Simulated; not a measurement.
# CrO2Ca2Br2, r2SCAN +U: a self-consistent calculation at fixed positions

Program: an electronic-structure code (development build), plane waves with its own PAW datasets. The cell is a known structure type with other elements put in, at an estimated volume. It was generated, and needn't be a real material.

## Input

Lengths are in Å, energies in eV and positions fractional. Keys for the starting density, mixing and convergence are left out.

```yaml
crystal:
  lattice:
    - [0.0, 3.94571831, 0.0]
    - [3.94571831, 0.0, 0.0]
    - [1.97285966, 1.97285966, -7.64189547]
  atoms:
    - { symbol: Cr, position: [0.0, 0.0, 0.0] }
    - { symbol: O, position: [0.5, 0.0, 0.0] }
    - { symbol: O, position: [0.0, 0.5, 0.0] }
    - { symbol: Ca, position: [0.3957, 0.3957, 0.2086] }
    - { symbol: Ca, position: [0.6043, 0.6043, 0.7914] }
    - { symbol: Br, position: [0.1826, 0.1826, 0.6348] }
    - { symbol: Br, position: [0.8174, 0.8174, 0.3652] }
kpoints:
  mp_grid: { grid: [5, 5, 3], shift: [0.0, 0.0, 0.5] }
magnetization:
  spin_polarized: true
scf:
  occupations: { method: methfessel_paxton, width: 0.1 }
hamiltonian:
  pseudopotentials: { kind: paw }
  xc: r2scan
  hubbard: { projectors: atomic, sites: [{ species: Cr, l: d, u_eff: 4.4 }] }
basis:
  ecutwfc: 500
```

## Result

- Free energy: -13758.0324 eV per cell, -1965.4332 eV per atom (its zero depends on the PAW datasets)
- Energy extrapolated to zero smearing: -13758.0324 eV per cell
- Valence electrons: 60
- k-points at the start of the run: 24
- Spin: collinear
- Total spin moment of the cell: about 4.0 μB

Electrons near each atom are the smooth valence density's integral over a sphere (radii in Å: Cr 1.40, O 0.95, Ca 1.40, Br 1.40). The spheres may overlap, only waves up to 11 Å⁻¹ are summed, and the values aren't ionic charges. The spin moments are the program's own, from other spheres that don't overlap.

| Atom | Electrons | Spin moment, μB |
|---|---|---|
| Cr 1 | 13.89 | 3.00 |
| O 2 | 5.78 | -0.01 |
| O 3 | 5.78 | -0.01 |
| Ca 4 | 8.43 | 0.01 |
| Ca 5 | 8.43 | 0.01 |
| Br 6 | 6.22 | 0.03 |
| Br 7 | 6.22 | 0.03 |

Eigenvalues of the Hubbard occupation matrices (spin up; spin down):

- Cr 1 3d: 0.43 0.96 0.99 0.99 0.99; 0.11 0.11 0.15 0.19 0.35

Long-wave Fourier components of the smooth valence density, as its integral over the cell times exp(-iG·r), in electrons:

| h k l | d, Å | Re | Im |
|---|---|---|---|
| 0 0 1 | 7.642 | 21.1 | 0.00 |
| 0 0 2 | 3.821 | 8.51 | 0.00 |
| 0 1 0 | 3.821 | 3.52 | 0.00 |
| 0 1 1 | 3.821 | 3.52 | 0.00 |
| 1 0 0 | 3.821 | 3.52 | 0.00 |
| 1 0 1 | 3.821 | 3.52 | 0.00 |
| 0 1 2 | 3.119 | 8.05 | 0.00 |
| 0 1 -1 | 3.119 | 8.05 | 0.00 |
| 1 0 2 | 3.119 | 8.05 | 0.00 |
| 1 0 -1 | 3.119 | 8.05 | 0.00 |
| 1 1 1 | 2.790 | 15.8 | 0.00 |
| 1 -1 0 | 2.790 | 15.8 | 0.00 |
| 0 0 3 | 2.547 | 12.9 | 0.00 |
| 0 1 -2 | 2.417 | 20.0 | 0.00 |

This state isn't known to be the ground state.
